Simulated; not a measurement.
# Na6O5Pb, PBE: a self-consistent calculation at fixed positions

Program: an electronic-structure code (development build), plane waves with its own PAW datasets. The cell is disordered. It was generated, and needn't be a real material.

## Input

Lengths are in Å, energies in eV and positions fractional. Keys for the starting density, mixing and convergence are left out.

```yaml
crystal:
  lattice:
    - [6.836203, 0.079551, 1.177515]
    - [0.855893, 5.120429, 0.46007]
    - [1.122169, -0.390135, 5.25178]
  atoms:
    - { symbol: Na, position: [0.431865, 0.183304, 0.622446] }
    - { symbol: Na, position: [0.17584, 0.785104, 0.822439] }
    - { symbol: Na, position: [0.90393, 0.481713, 0.654677] }
    - { symbol: Na, position: [0.979312, 0.963729, 0.384454] }
    - { symbol: O, position: [0.679336, 0.872024, 0.700531] }
    - { symbol: O, position: [0.101713, 0.374079, 0.910635] }
    - { symbol: O, position: [0.498944, 0.687766, 0.858218] }
    - { symbol: O, position: [0.930962, 0.433345, 0.224923] }
    - { symbol: O, position: [0.60079, 0.752249, 0.486384] }
    - { symbol: Na, position: [0.716827, 0.961129, 0.081129] }
    - { symbol: Na, position: [0.283068, 0.297907, 0.188005] }
    - { symbol: Pb, position: [0.626158, 0.477555, 0.192739] }
kpoints:
  mp_grid: { grid: [3, 4, 4], shift: [0.0, 0.5, 0.0] }
magnetization:
  spin_polarized: false
scf:
  occupations: { method: fermi_dirac }
  lower_state_search: "off"
hamiltonian:
  pseudopotentials: { kind: paw }
  xc: pbe
basis:
  ecutwfc: 420
```

## Result

- Free energy: -23650.0100 eV per cell, -1970.8342 eV per atom (its zero depends on the PAW datasets)
- Energy extrapolated to zero smearing: -23649.9216 eV per cell
- Valence electrons: 98
- k-points at the start of the run: 24
- Spin: not polarised

Electrons near each atom are the smooth valence density's integral over a sphere (radii in Å: Na 1.40, O 0.95, Pb 1.40). The spheres may overlap, only waves up to 11 Å⁻¹ are summed, and the values aren't ionic charges.

| Atom | Electrons |
|---|---|
| Na 1 | 8.52 |
| Na 2 | 8.40 |
| Na 3 | 8.55 |
| Na 4 | 8.37 |
| O 5 | 5.57 |
| O 6 | 5.52 |
| O 7 | 5.50 |
| O 8 | 5.57 |
| O 9 | 5.62 |
| Na 10 | 8.62 |
| Na 11 | 8.48 |
| Pb 12 | 12.32 |

Long-wave Fourier components of the smooth valence density, as the integral over the cell of the density times exp(-iG·r), in electrons:

| h k l | d, Å | Re | Im |
|---|---|---|---|
| 1 0 0 | 6.336 | -3.69 | 10.8 |
| 0 1 0 | 5.117 | -7.96 | 2.47 |
| 0 0 1 | 5.001 | 2.94 | -0.94 |
| 1 0 1 | 4.898 | 7.67 | -5.31 |
| 1 1 0 | 4.394 | -13.6 | -3.27 |
| 1 1 1 | 3.771 | 3.72 | -5.42 |
| 1 -1 0 | 3.666 | 8.69 | 2.99 |
| 0 1 -1 | 3.618 | 6.65 | -5.06 |
| 0 1 1 | 3.537 | -19.2 | 3.03 |
| 1 0 -1 | 3.369 | -8.41 | -3.14 |
| 1 -1 1 | 3.345 | -4.01 | -7.56 |
| 2 0 1 | 3.276 | -15.8 | -8.76 |
| 2 0 0 | 3.168 | 4.16 | -8.80 |
| 2 1 1 | 3.008 | 0.22 | 5.57 |

This state isn't known to be the ground state.
